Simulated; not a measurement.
# Li, PBE: a self-consistent calculation at fixed positions

Program: an electronic-structure code (development build), plane waves with its own PAW datasets. The system is an isolated atom, molecule or cluster in a periodic box.

## Input

Lengths are in Å, energies in eV and positions fractional. Keys for the starting density, mixing and convergence are left out.

```yaml
crystal:
  lattice:
    - [11.091681, 0.0, 0.0]
    - [0.0, 10.997014, 0.0]
    - [0.0, 0.0, 10.500986]
  atoms:
    - { symbol: Li, position: [0.978098, 0.014535, 0.169455] }
kpoints:
  mp_grid: { grid: [1, 1, 1], shift: [0.0, 0.0, 0.0] }
magnetization:
  spin_polarized: false
scf:
  occupations: { method: fermi_dirac }
  lower_state_search: "off"
hamiltonian:
  pseudopotentials: { kind: paw }
  xc: pbe
basis:
  ecutwfc: 420
```

## Result

- Free energy: -202.9376 eV per cell, -202.9376 eV per atom (its zero depends on the PAW datasets)
- Energy extrapolated to zero smearing: -202.8683 eV per cell
- Valence electrons: 3
- k-points at the start of the run: 1
- Spin: not polarised

Electrons near each atom are the smooth valence density's integral over a sphere (radii in Å: Li 1.40). The spheres may overlap, only waves up to 11 Å⁻¹ are summed, and the values aren't ionic charges.

| Atom | Electrons |
|---|---|
| Li 1 | 2.20 |

Long-wave Fourier components of the smooth valence density, as its integral over the cell times exp(-iG·r), in electrons:

| h k l | d, Å | Re | Im |
|---|---|---|---|
| 1 0 0 | 11.092 | 2.71 | 0.38 |
| 0 1 0 | 10.997 | 2.72 | -0.25 |
| 0 0 1 | 10.501 | 1.31 | -2.37 |
| 1 1 0 | 7.809 | 2.54 | 0.12 |
| 1 -1 0 | 7.809 | 2.47 | 0.58 |
| 1 0 1 | 7.626 | 1.51 | -2.02 |
| 1 0 -1 | 7.626 | 0.91 | 2.35 |
| 0 1 1 | 7.595 | 1.02 | -2.31 |
| 0 1 -1 | 7.595 | 1.42 | 2.08 |
| 1 1 1 | 6.266 | 1.25 | -2.02 |
| 1 1 -1 | 6.266 | 1.05 | 2.13 |
| 1 -1 1 | 6.266 | 1.59 | -1.76 |
| 1 -1 -1 | 6.266 | 0.65 | 2.28 |
| 2 0 0 | 5.546 | 2.19 | 0.62 |

This state isn't known to be the ground state.
